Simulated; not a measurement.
# CaZn2Si2, PBEsol: a self-consistent calculation at fixed positions

Program: an electronic-structure code (development build), plane waves with its own PAW datasets. The cell is a known structure type with other elements put in, then strained and with its atoms displaced. It was generated, and needn't be a real material.

## Input

Lengths are in Å, energies in eV and positions fractional. Keys for the starting density, mixing and convergence are left out.

```yaml
crystal:
  lattice:
    - [2.024929, 3.583206, 0.021007]
    - [-2.083541, 3.617045, 0.011497]
    - [0.015623, 0.03083, 6.56792]
  atoms:
    - { symbol: Ca, position: [0.005639, 0.014777, 0.001292] }
    - { symbol: Zn, position: [0.351368, 0.323116, 0.620241] }
    - { symbol: Zn, position: [0.67974, 0.654547, 0.365078] }
    - { symbol: Si, position: [0.311196, 0.336296, 0.249572] }
    - { symbol: Si, position: [0.674388, 0.664619, 0.74674] }
kpoints:
  mp_grid: { grid: [5, 5, 3], shift: [0.5, 0.5, 0.0] }
magnetization:
  spin_polarized: false
scf:
  occupations: { method: gaussian, width: 0.2783 }
  lower_state_search: "off"
hamiltonian:
  pseudopotentials: { kind: paw }
  xc: pbesol
basis:
  ecutwfc: 420
```

## Result

- Free energy: -9598.7853 eV per cell, -1919.7571 eV per atom (its zero depends on the PAW datasets)
- Energy extrapolated to zero smearing: -9598.7231 eV per cell
- Valence electrons: 42
- k-points at the start of the run: 38
- Spin: not polarised

Electrons near each atom are the smooth valence density's integral over a sphere (radii in Å: Ca 1.40, Zn 1.40, Si 1.40). The spheres may overlap, only waves up to 11 Å⁻¹ are summed, and the values aren't ionic charges.

| Atom | Electrons |
|---|---|
| Ca 1 | 8.57 |
| Zn 2 | 11.39 |
| Zn 3 | 11.42 |
| Si 4 | 3.37 |
| Si 5 | 3.30 |

Long-wave Fourier components of the smooth valence density, as its integral over the cell times exp(-iG·r), in electrons:

| h k l | d, Å | Re | Im |
|---|---|---|---|
| 0 0 1 | 6.568 | -6.74 | -0.78 |
| 1 1 0 | 3.600 | -4.35 | -0.67 |
| 0 1 0 | 3.594 | -4.57 | -1.27 |
| 1 0 0 | 3.543 | -4.31 | 0.62 |
| 0 0 2 | 3.284 | 2.78 | -0.21 |
| 1 1 1 | 3.169 | 2.69 | -0.77 |
| 0 1 1 | 3.153 | 20.4 | 1.35 |
| 0 1 -1 | 3.152 | 3.23 | -0.65 |
| 1 1 -1 | 3.144 | 20.4 | -2.01 |
| 1 0 1 | 3.130 | 20.3 | -1.25 |
| 1 0 -1 | 3.107 | 3.45 | 0.57 |
| 1 1 2 | 2.437 | 18.2 | 0.23 |
| 0 1 2 | 2.425 | -7.24 | -2.51 |
| 0 1 -2 | 2.424 | 17.9 | -0.61 |

This state isn't known to be the ground state.
